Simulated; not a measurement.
# La2B12, r2SCAN: a self-consistent calculation at fixed positions

Program: an electronic-structure code (development build), plane waves with its own PAW datasets. The cell is a slab in vacuum. It was generated, and needn't be a real material.

## Input

Lengths are in Å, energies in eV and positions fractional. Keys for the starting density, mixing and convergence are left out.

```yaml
crystal:
  lattice:
    - [4.277719, 0.0, 0.0]
    - [-0.007808, -4.208785, 0.0]
    - [0.0, 0.0, 24.32356397]
  atoms:
    - { symbol: La, position: [0.999659, 0.99918, 0.3839587] }
    - { symbol: La, position: [0.003492, 0.002292, 0.55192648] }
    - { symbol: B, position: [0.505796, 0.186607, 0.47041471] }
    - { symbol: B, position: [0.448585, 0.209261, 0.65054463] }
    - { symbol: B, position: [0.224843, 0.464742, 0.46551209] }
    - { symbol: B, position: [0.219317, 0.487837, 0.64439188] }
    - { symbol: B, position: [0.503903, 0.80715, 0.47441712] }
    - { symbol: B, position: [0.532598, 0.797515, 0.64850605] }
    - { symbol: B, position: [0.807378, 0.50306, 0.46519378] }
    - { symbol: B, position: [0.748954, 0.462251, 0.63759866] }
    - { symbol: B, position: [0.453777, 0.478807, 0.41492206] }
    - { symbol: B, position: [0.544219, 0.500739, 0.58949192] }
    - { symbol: B, position: [0.549035, 0.485422, 0.34945537] }
    - { symbol: B, position: [0.468425, 0.506771, 0.52435742] }
kpoints:
  mp_grid: { grid: [4, 4, 1], shift: [0.0, 0.5, 0.0] }
magnetization:
  spin_polarized: false
scf:
  occupations: { method: fermi_dirac }
  lower_state_search: "off"
hamiltonian:
  pseudopotentials: { kind: paw }
  xc: r2scan
efield:
  axis: 3
  dipole_correction: true
basis:
  ecutwfc: 500
```

## Result

- Free energy: -14405.2922 eV per cell, -1028.9494 eV per atom (its zero depends on the PAW datasets)
- Energy extrapolated to zero smearing: -14405.2190 eV per cell
- Valence electrons: 58
- k-points at the start of the run: 8
- Spin: not polarised

Electrons near each atom are the smooth valence density's integral over a sphere (radii in Å: La 1.40, B 1.15). The spheres may overlap, only waves up to 11 Å⁻¹ are summed, and the values aren't ionic charges.

| Atom | Electrons |
|---|---|
| La 1 | 8.11 |
| La 2 | 8.12 |
| B 3 | 3.52 |
| B 4 | 3.29 |
| B 5 | 3.64 |
| B 6 | 3.07 |
| B 7 | 3.39 |
| B 8 | 2.95 |
| B 9 | 3.08 |
| B 10 | 3.45 |
| B 11 | 3.49 |
| B 12 | 3.60 |
| B 13 | 2.56 |
| B 14 | 3.38 |

Long-wave Fourier components of the smooth valence density, as its integral over the cell times exp(-iG·r), in electrons:

| h k l | d, Å | Re | Im |
|---|---|---|---|
| 0 0 1 | 24.324 | -46.8 | 1.47 |
| 0 0 2 | 12.162 | 21.3 | -0.98 |
| 0 0 3 | 8.108 | 1.65 | -1.27 |
| 0 0 4 | 6.081 | -10.2 | 3.01 |
| 0 0 5 | 4.865 | 5.43 | -2.21 |
| 1 0 0 | 4.278 | -2.09 | 0.04 |
| 1 0 1 | 4.213 | 1.46 | -2.91 |
| 1 0 -1 | 4.213 | 0.69 | 3.22 |
| 0 1 0 | 4.209 | -1.31 | -1.54 |
| 0 1 1 | 4.147 | 0.76 | -1.22 |
| 0 1 -1 | 4.147 | 0.44 | 3.45 |
| 0 0 6 | 4.054 | 2.90 | -0.73 |
| 1 0 2 | 4.035 | 0.64 | 2.72 |
| 1 0 -2 | 4.035 | 0.72 | -3.88 |

This state isn't known to be the ground state.
